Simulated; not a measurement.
# O2, PBE: a self-consistent calculation at fixed positions

Program: an electronic-structure code (development build), plane waves with its own PAW datasets. The cell is a crystal's, with a point defect. It was generated, and needn't be a real material.

## Input

Lengths are in Å, energies in eV and positions fractional. Keys for the starting density, mixing and convergence are left out.

```yaml
crystal:
  lattice:
    - [9.4e-05, 2.706117, 2.709769]
    - [2.706596, 0.005137, 2.704726]
    - [2.709561, 2.704039, 0.002172]
  atoms:
    - { symbol: O, position: [0.258594, 0.228912, 0.194577] }
    - { symbol: O, position: [0.676415, 0.841201, 0.746124] }
kpoints:
  mp_grid: { grid: [6, 6, 6], shift: [0.5, 0.0, 0.5] }
magnetization:
  spin_polarized: false
scf:
  occupations: { method: fermi_dirac, width: 0.0114 }
  lower_state_search: "off"
hamiltonian:
  pseudopotentials: { kind: paw }
  xc: pbe
basis:
  ecutwfc: 420
```

## Result

- Free energy: -1123.4231 eV per cell, -561.7116 eV per atom (its zero depends on the PAW datasets)
- Energy extrapolated to zero smearing: -1123.4221 eV per cell
- Valence electrons: 12
- k-points at the start of the run: 108
- Spin: not polarised

Electrons near each atom are the smooth valence density's integral over a sphere (radii in Å: O 0.95). The spheres may overlap, only waves up to 11 Å⁻¹ are summed, and the values aren't ionic charges.

| Atom | Electrons |
|---|---|
| O 1 | 4.97 |
| O 2 | 4.97 |

Long-wave Fourier components of the smooth valence density, as its integral over the cell times exp(-iG·r), in electrons:

| h k l | d, Å | Re | Im |
|---|---|---|---|
| 1 1 1 | 3.127 | -2.15 | -0.37 |
| 1 0 0 | 3.127 | -2.15 | -0.45 |
| 0 0 1 | 3.124 | 1.37 | 0.26 |
| 0 1 0 | 3.119 | 2.88 | -0.65 |
| 0 1 1 | 2.708 | -6.80 | 0.23 |
| 1 1 0 | 2.706 | -7.56 | 0.12 |
| 1 0 1 | 2.703 | -6.99 | -2.88 |
| 1 0 -1 | 1.915 | 4.86 | 0.09 |
| 2 1 1 | 1.915 | 4.81 | 1.89 |
| 1 1 2 | 1.914 | 4.56 | 1.70 |
| 1 2 1 | 1.913 | 4.31 | -0.22 |
| 1 -1 0 | 1.912 | 3.93 | 1.77 |
| 0 1 -1 | 1.910 | 4.63 | -1.99 |
| 2 1 0 | 1.633 | 0.66 | 0.12 |

This state isn't known to be the ground state.
